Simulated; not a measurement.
# Zr2Ru4, a composed functional: a self-consistent calculation at fixed positions

Program: an electronic-structure code (development build), plane waves with its own PAW datasets. The cell is a known structure type with other elements put in, at an estimated volume. It was generated, and needn't be a real material.

## Input

Lengths are in Å, energies in eV and positions fractional. Keys for the starting density, mixing and convergence are left out.

```yaml
crystal:
  lattice:
    - [0.0, 3.584347, 3.584347]
    - [3.584347, 0.0, 3.584347]
    - [3.584347, 3.584347, 0.0]
  atoms:
    - { symbol: Zr, position: [0.0, 0.0, 0.0] }
    - { symbol: Zr, position: [0.25, 0.25, 0.25] }
    - { symbol: Ru, position: [0.625, 0.625, 0.625] }
    - { symbol: Ru, position: [0.125, 0.625, 0.625] }
    - { symbol: Ru, position: [0.625, 0.625, 0.125] }
    - { symbol: Ru, position: [0.625, 0.125, 0.625] }
kpoints:
  mp_grid: { grid: [3, 3, 3], shift: [0, 0, 0] }
magnetization:
  spin_polarized: false
scf:
  occupations: { method: fermi_dirac }
hamiltonian:
  pseudopotentials: { kind: paw }
  xc:
    exchange: pbe
    correlation: pbe
    exx: { coeff: 0.419, omega: 0.205 }
basis:
  ecutwfc: 420
```

## Result

The hybrid ran on the mesh above. Its free energy and density were then corrected to a 4×4×4 mesh, by adding the change that a PBE run showed between the two meshes.

- Free energy: -31903.2922 eV per cell, -5317.2154 eV per atom (its zero depends on the PAW datasets)
- Valence electrons: 88
- k-points at the start of the run: 4
- Spin: not polarised

Electrons near each atom are the smooth valence density's integral over a sphere (radii in Å: Zr 1.40, Ru 1.40). The spheres may overlap, only waves up to 11 Å⁻¹ are summed, and the values aren't ionic charges.

| Atom | Electrons |
|---|---|
| Zr 1 | 10.04 |
| Zr 2 | 10.04 |
| Ru 3 | 15.68 |
| Ru 4 | 15.68 |
| Ru 5 | 15.68 |
| Ru 6 | 15.68 |

Long-wave Fourier components of the smooth valence density, as the integral over the cell of the density times exp(-iG·r), in electrons:

| h k l | d, Å | Re | Im |
|---|---|---|---|
| 0 0 1 | 4.139 | -9.22 | 9.22 |
| 0 1 0 | 4.139 | -9.22 | 9.22 |
| 1 0 0 | 4.139 | -9.22 | 9.22 |
| 1 1 1 | 4.139 | -9.22 | -9.22 |
| 0 1 -1 | 2.534 | 9.22 | 0.00 |
| 1 0 -1 | 2.534 | 9.22 | 0.00 |
| 1 1 2 | 2.534 | 9.22 | 0.00 |
| 1 -1 0 | 2.534 | 9.22 | 0.00 |
| 1 2 1 | 2.534 | 9.22 | 0.00 |
| 2 1 1 | 2.534 | 9.22 | 0.00 |
| 0 1 2 | 2.161 | 12.8 | 12.8 |
| 0 2 1 | 2.161 | 12.8 | 12.8 |
| 1 0 2 | 2.161 | 12.8 | 12.8 |
| 1 1 -1 | 2.161 | 12.8 | -12.8 |

This state isn't known to be the ground state.
